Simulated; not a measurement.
# Sb2Pd2Sr, a composed functional: a self-consistent calculation at fixed positions

Program: an electronic-structure code (development build), plane waves with its own PAW datasets. The cell is a known structure type with other elements put in, at an estimated volume. It was generated, and needn't be a real material.

## Input

Lengths are in Å, energies in eV and positions fractional. Keys for the starting density, mixing and convergence are left out.

```yaml
crystal:
  lattice:
    - [0.0, 4.60014, 0.0]
    - [4.60014, 0.0, 0.0]
    - [2.30007, 2.30007, -5.271016]
  atoms:
    - { symbol: Sb, position: [0.386, 0.386, 0.228] }
    - { symbol: Sb, position: [0.614, 0.614, 0.772] }
    - { symbol: Pd, position: [0.75, 0.25, 0.5] }
    - { symbol: Pd, position: [0.25, 0.75, 0.5] }
    - { symbol: Sr, position: [0.0, 0.0, 0.0] }
kpoints:
  mp_grid: { grid: [3, 3, 2], shift: [0, 0, 0] }
magnetization:
  spin_polarized: false
scf:
  occupations: { method: fermi_dirac }
hamiltonian:
  pseudopotentials: { kind: paw }
  xc: { preset: r2scan0, exx: 0.393 }
basis:
  ecutwfc: 500
```

## Result

The hybrid ran on the mesh above. Its free energy and density were then corrected to a 4×4×4 mesh, by adding the change that an r2SCAN run showed between the two meshes.

- Free energy: -30524.6129 eV per cell, -6104.9226 eV per atom (its zero depends on the PAW datasets)
- Valence electrons: 76
- k-points at the start of the run: 8
- Spin: not polarised

Electrons near each atom are the smooth valence density's integral over a sphere (radii in Å: Sb 1.40, Pd 1.40, Sr 1.40). The spheres may overlap, only waves up to 11 Å⁻¹ are summed, and the values aren't ionic charges.

| Atom | Electrons |
|---|---|
| Sb 1 | 13.41 |
| Sb 2 | 13.41 |
| Pd 3 | 17.42 |
| Pd 4 | 17.42 |
| Sr 5 | 8.01 |

Long-wave Fourier components of the smooth valence density, as its integral over the cell times exp(-iG·r), in electrons:

| h k l | d, Å | Re | Im |
|---|---|---|---|
| 0 0 1 | 5.271 | -20.5 | 0.00 |
| 0 1 0 | 4.216 | -10.5 | 0.00 |
| 0 1 1 | 4.216 | -10.5 | 0.00 |
| 1 0 0 | 4.216 | -10.5 | 0.00 |
| 1 0 1 | 4.216 | -10.5 | 0.00 |
| 1 1 1 | 3.253 | -1.04 | 0.00 |
| 1 -1 0 | 3.253 | -1.05 | 0.00 |
| 0 1 2 | 2.792 | 13.2 | 0.00 |
| 0 1 -1 | 2.792 | 13.2 | 0.00 |
| 1 0 2 | 2.792 | 13.2 | 0.00 |
| 1 0 -1 | 2.792 | 13.2 | 0.00 |
| 1 1 0 | 2.768 | 28.4 | 0.00 |
| 1 1 2 | 2.768 | 28.4 | 0.00 |
| 1 -1 1 | 2.768 | 28.4 | 0.00 |

This state isn't known to be the ground state.
